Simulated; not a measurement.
# Fe4Ga2O8, a composed functional: a self-consistent calculation at fixed positions

Program: an electronic-structure code (development build), plane waves with its own PAW datasets. The cell is a known structure type with other elements put in, at an estimated volume. It was generated, and needn't be a real material.

## Input

Lengths are in Å, energies in eV and positions fractional. Keys for the starting density, mixing and convergence are left out.

```yaml
crystal:
  lattice:
    - [0.0, 4.18874316, 4.18874316]
    - [4.18874316, 0.0, 4.18874316]
    - [4.18874316, 4.18874316, 0.0]
  atoms:
    - { symbol: Fe, position: [0.625, 0.625, 0.625] }
    - { symbol: Fe, position: [0.125, 0.625, 0.625] }
    - { symbol: Fe, position: [0.625, 0.625, 0.125] }
    - { symbol: Fe, position: [0.625, 0.125, 0.625] }
    - { symbol: Ga, position: [0.0, 0.0, 0.0] }
    - { symbol: Ga, position: [0.25, 0.25, 0.25] }
    - { symbol: O, position: [0.3658, 0.3658, 0.3658] }
    - { symbol: O, position: [0.3474, 0.8842, 0.8842] }
    - { symbol: O, position: [0.3658, 0.3658, 0.9026] }
    - { symbol: O, position: [0.8842, 0.3474, 0.8842] }
    - { symbol: O, position: [0.9026, 0.3658, 0.3658] }
    - { symbol: O, position: [0.8842, 0.8842, 0.8842] }
    - { symbol: O, position: [0.3658, 0.9026, 0.3658] }
    - { symbol: O, position: [0.8842, 0.8842, 0.3474] }
kpoints:
  mp_grid: { grid: [4, 4, 4], shift: [0.0, 0.0, 0.0] }
magnetization:
  spin_polarized: false
scf:
  occupations: { method: fermi_dirac }
  lower_state_search: "off"
hamiltonian:
  pseudopotentials: { kind: paw }
  xc: { exchange: r2scan, correlation: pbe }
basis:
  ecutwfc: 500
```

## Result

- Free energy: -30062.2195 eV per cell, -2147.3014 eV per atom (its zero depends on the PAW datasets)
- Energy extrapolated to zero smearing: -30061.9853 eV per cell
- Valence electrons: 138
- k-points at the start of the run: 8
- Spin: not polarised

Electrons near each atom are the smooth valence density's integral over a sphere (radii in Å: Fe 1.40, Ga 1.40, O 0.95). The spheres may overlap, only waves up to 11 Å⁻¹ are summed, and the values aren't ionic charges.

| Atom | Electrons |
|---|---|
| Fe 1 | 15.28 |
| Fe 2 | 15.28 |
| Fe 3 | 15.28 |
| Fe 4 | 15.28 |
| Ga 5 | 15.18 |
| Ga 6 | 15.18 |
| O 7 | 5.80 |
| O 8 | 5.80 |
| O 9 | 5.80 |
| O 10 | 5.80 |
| O 11 | 5.80 |
| O 12 | 5.80 |
| O 13 | 5.80 |
| O 14 | 5.80 |

Long-wave Fourier components of the smooth valence density, as its integral over the cell times exp(-iG·r), in electrons:

| h k l | d, Å | Re | Im |
|---|---|---|---|
| 0 0 1 | 4.837 | -5.80 | 5.80 |
| 0 1 0 | 4.837 | -5.80 | 5.80 |
| 1 0 0 | 4.837 | -5.80 | 5.80 |
| 1 1 1 | 4.837 | -5.80 | -5.80 |
| 0 1 -1 | 2.962 | 18.2 | 0.00 |
| 1 0 -1 | 2.962 | 18.2 | 0.00 |
| 1 1 2 | 2.962 | 18.2 | 0.00 |
| 1 2 1 | 2.962 | 18.2 | 0.00 |
| 1 -1 0 | 2.962 | 18.2 | 0.00 |
| 2 1 1 | 2.962 | 18.2 | 0.00 |
| 0 1 2 | 2.526 | 23.3 | 23.3 |
| 0 2 1 | 2.526 | 23.3 | 23.3 |
| 1 0 2 | 2.526 | 23.3 | 23.3 |
| 1 1 -1 | 2.526 | 23.3 | -23.3 |

This state isn't known to be the ground state.
